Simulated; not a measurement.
# Te2Au2Rb2, a composed functional: a self-consistent calculation at fixed positions

Program: an electronic-structure code (development build), plane waves with its own PAW datasets. The cell is a crystal's, with a point defect. It was generated, and needn't be a real material.

## Input

Lengths are in Å, energies in eV and positions fractional. Keys for the starting density, mixing and convergence are left out.

```yaml
crystal:
  lattice:
    - [6.015153, -0.04217, -0.002364]
    - [-0.036075, 5.13407, 0.008034]
    - [-0.00287, 0.0114, 7.20545]
  atoms:
    - { symbol: Te, position: [0.225297, 0.996282, 0.316313] }
    - { symbol: Au, position: [0.729991, 0.038755, 0.698681] }
    - { symbol: Te, position: [0.990701, 0.067227, 0.029471] }
    - { symbol: Au, position: [0.516972, 0.956044, 0.002118] }
    - { symbol: Rb, position: [0.240882, 0.478717, 0.666927] }
    - { symbol: Rb, position: [0.735093, 0.498441, 0.275754] }
kpoints:
  mp_grid: { grid: [3, 4, 3], shift: [0.5, 0.5, 0.5] }
magnetization:
  spin_polarized: false
scf:
  occupations: { method: methfessel_paxton, width: 0.0165 }
  lower_state_search: "off"
hamiltonian:
  pseudopotentials: { kind: paw }
  xc: { exchange: r2scan, correlation: pbesol }
basis:
  ecutwfc: 500
```

## Result

- Free energy: -46934.1903 eV per cell, -7822.3651 eV per atom (its zero depends on the PAW datasets)
- Energy extrapolated to zero smearing: -46934.1903 eV per cell
- Valence electrons: 88
- k-points at the start of the run: 18
- Spin: not polarised

Electrons near each atom are the smooth valence density's integral over a sphere (radii in Å: Te 1.40, Au 1.40, Rb 1.40). The spheres may overlap, only waves up to 11 Å⁻¹ are summed, and the values aren't ionic charges.

| Atom | Electrons |
|---|---|
| Te 1 | 14.22 |
| Au 2 | 17.84 |
| Te 3 | 14.24 |
| Au 4 | 17.82 |
| Rb 5 | 7.47 |
| Rb 6 | 7.49 |

Long-wave Fourier components of the smooth valence density, as the integral over the cell of the density times exp(-iG·r), in electrons:

| h k l | d, Å | Re | Im |
|---|---|---|---|
| 0 0 1 | 7.205 | 15.2 | -0.43 |
| 1 0 0 | 6.015 | -3.12 | 5.59 |
| 0 1 0 | 5.134 | 42.9 | -5.49 |
| 1 0 -1 | 4.619 | 11.0 | 9.47 |
| 1 0 1 | 4.616 | -17.4 | -0.12 |
| 0 1 1 | 4.187 | 22.5 | 2.01 |
| 0 1 -1 | 4.175 | 15.7 | -0.66 |
| 1 -1 0 | 3.932 | -5.89 | 12.5 |
| 1 1 0 | 3.878 | -0.20 | -3.52 |
| 0 0 2 | 3.603 | -1.91 | -7.06 |
| 1 -1 -1 | 3.456 | 26.7 | 15.7 |
| 1 -1 1 | 3.447 | -31.4 | 1.03 |
| 1 1 1 | 3.417 | -35.3 | -10.6 |
| 1 1 -1 | 3.412 | 27.0 | -4.28 |

This state isn't known to be the ground state.
